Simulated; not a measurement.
# K2Cd4, r2SCAN: a self-consistent calculation at fixed positions

Program: an electronic-structure code (development build), plane waves with its own PAW datasets. The cell is a known structure type with other elements put in, then strained and with its atoms displaced. It was generated, and needn't be a real material.

## Input

Lengths are in Å, energies in eV and positions fractional. Keys for the starting density, mixing and convergence are left out.

```yaml
crystal:
  lattice:
    - [-2.716566, 4.264555, 4.326604]
    - [5.346184, -0.040349, -0.013483]
    - [2.651935, 4.268576, -4.369544]
  atoms:
    - { symbol: K, position: [0.810287, 0.565815, 0.708956] }
    - { symbol: K, position: [0.200201, 0.449639, 0.29286] }
    - { symbol: Cd, position: [0.21784, 0.155405, 0.901028] }
    - { symbol: Cd, position: [0.609574, 0.169923, 0.267036] }
    - { symbol: Cd, position: [0.774416, 0.830623, 0.112624] }
    - { symbol: Cd, position: [0.38164, 0.8374, 0.712423] }
kpoints:
  mp_grid: { grid: [3, 4, 3], shift: [0.5, 0.5, 0.0] }
magnetization:
  spin_polarized: false
scf:
  occupations: { method: fermi_dirac }
  lower_state_search: "off"
hamiltonian:
  pseudopotentials: { kind: paw }
  xc: r2scan
basis:
  ecutwfc: 500
```

## Result

- Free energy: -36158.1256 eV per cell, -6026.3543 eV per atom (its zero depends on the PAW datasets)
- Energy extrapolated to zero smearing: -36158.0711 eV per cell
- Valence electrons: 98
- k-points at the start of the run: 18
- Spin: not polarised

Electrons near each atom are the smooth valence density's integral over a sphere (radii in Å: K 1.40, Cd 1.40). The spheres may overlap, only waves up to 11 Å⁻¹ are summed, and the values aren't ionic charges.

| Atom | Electrons |
|---|---|
| K 1 | 7.83 |
| K 2 | 7.83 |
| Cd 3 | 18.67 |
| Cd 4 | 18.68 |
| Cd 5 | 18.68 |
| Cd 6 | 18.67 |

Long-wave Fourier components of the smooth valence density, as its integral over the cell times exp(-iG·r), in electrons:

| h k l | d, Å | Re | Im |
|---|---|---|---|
| 0 0 1 | 6.117 | 18.3 | -1.60 |
| 1 0 0 | 6.055 | -15.7 | -0.76 |
| 1 -1 -1 | 4.563 | 19.9 | -0.11 |
| 1 -1 0 | 4.561 | -0.22 | -2.19 |
| 0 1 0 | 4.542 | 21.6 | 0.98 |
| 0 1 1 | 4.499 | -1.32 | -1.18 |
| 1 0 -1 | 4.341 | -21.5 | -0.69 |
| 1 0 1 | 4.266 | 36.4 | 2.37 |
| 0 1 -1 | 3.146 | 24.1 | -2.40 |
| 2 -1 -1 | 3.143 | -20.8 | -0.86 |
| 1 -1 -2 | 3.139 | 23.1 | -1.80 |
| 1 -1 1 | 3.138 | 32.2 | -2.06 |
| 2 -1 0 | 3.128 | 30.1 | 1.81 |
| 1 1 0 | 3.109 | -22.0 | -0.84 |

This state isn't known to be the ground state.
